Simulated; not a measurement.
# In2, r2SCAN: a self-consistent calculation at fixed positions

Program: an electronic-structure code (development build), plane waves with its own PAW datasets. The system is an isolated atom, molecule or cluster in a periodic box.

## Input

Lengths are in Å, energies in eV and positions fractional. Keys for the starting density, mixing and convergence are left out.

```yaml
crystal:
  lattice:
    - [9.263141, 0.0, 0.0]
    - [0.0, 12.005068, 0.0]
    - [0.0, 0.0, 13.107298]
  atoms:
    - { symbol: In, position: [0.63418, 0.24001, 0.84941] }
    - { symbol: In, position: [0.621494, 0.535673, 0.758531] }
kpoints:
  mp_grid: { grid: [1, 1, 1], shift: [0.0, 0.0, 0.0] }
magnetization:
  spin_polarized: false
scf:
  occupations: { method: fermi_dirac }
  lower_state_search: "off"
hamiltonian:
  pseudopotentials: { kind: paw }
  xc: r2scan
basis:
  ecutwfc: 500
```

## Result

- Free energy: -11219.6383 eV per cell, -5609.8192 eV per atom (its zero depends on the PAW datasets)
- Energy extrapolated to zero smearing: -11219.5489 eV per cell
- Valence electrons: 26
- k-points at the start of the run: 1
- Spin: not polarised

Electrons near each atom are the smooth valence density's integral over a sphere (radii in Å: In 1.40). The spheres may overlap, only waves up to 11 Å⁻¹ are summed, and the values aren't ionic charges.

| Atom | Electrons |
|---|---|
| In 1 | 11.23 |
| In 2 | 11.23 |

Long-wave Fourier components of the smooth valence density, as its integral over the cell times exp(-iG·r), in electrons:

| h k l | d, Å | Re | Im |
|---|---|---|---|
| 0 0 1 | 13.107 | 8.01 | 22.7 |
| 0 1 0 | 12.005 | -11.2 | -9.54 |
| 1 0 0 | 9.263 | -16.9 | 17.5 |
| 0 1 1 | 8.853 | 6.86 | -17.9 |
| 0 1 -1 | 8.853 | -7.11 | 4.14 |
| 1 0 1 | 7.565 | -20.2 | -9.25 |
| 1 0 -1 | 7.565 | 10.2 | 20.4 |
| 1 1 0 | 7.334 | 14.5 | -1.43 |
| 1 -1 0 | 7.334 | 0.82 | -13.0 |
| 0 0 2 | 6.554 | -14.9 | 12.0 |
| 1 1 1 | 6.400 | 7.87 | 16.8 |
| 1 1 -1 | 6.400 | 2.05 | -8.34 |
| 1 -1 1 | 6.400 | 6.64 | -1.88 |
| 1 -1 -1 | 6.400 | -16.1 | -6.84 |

This state isn't known to be the ground state.
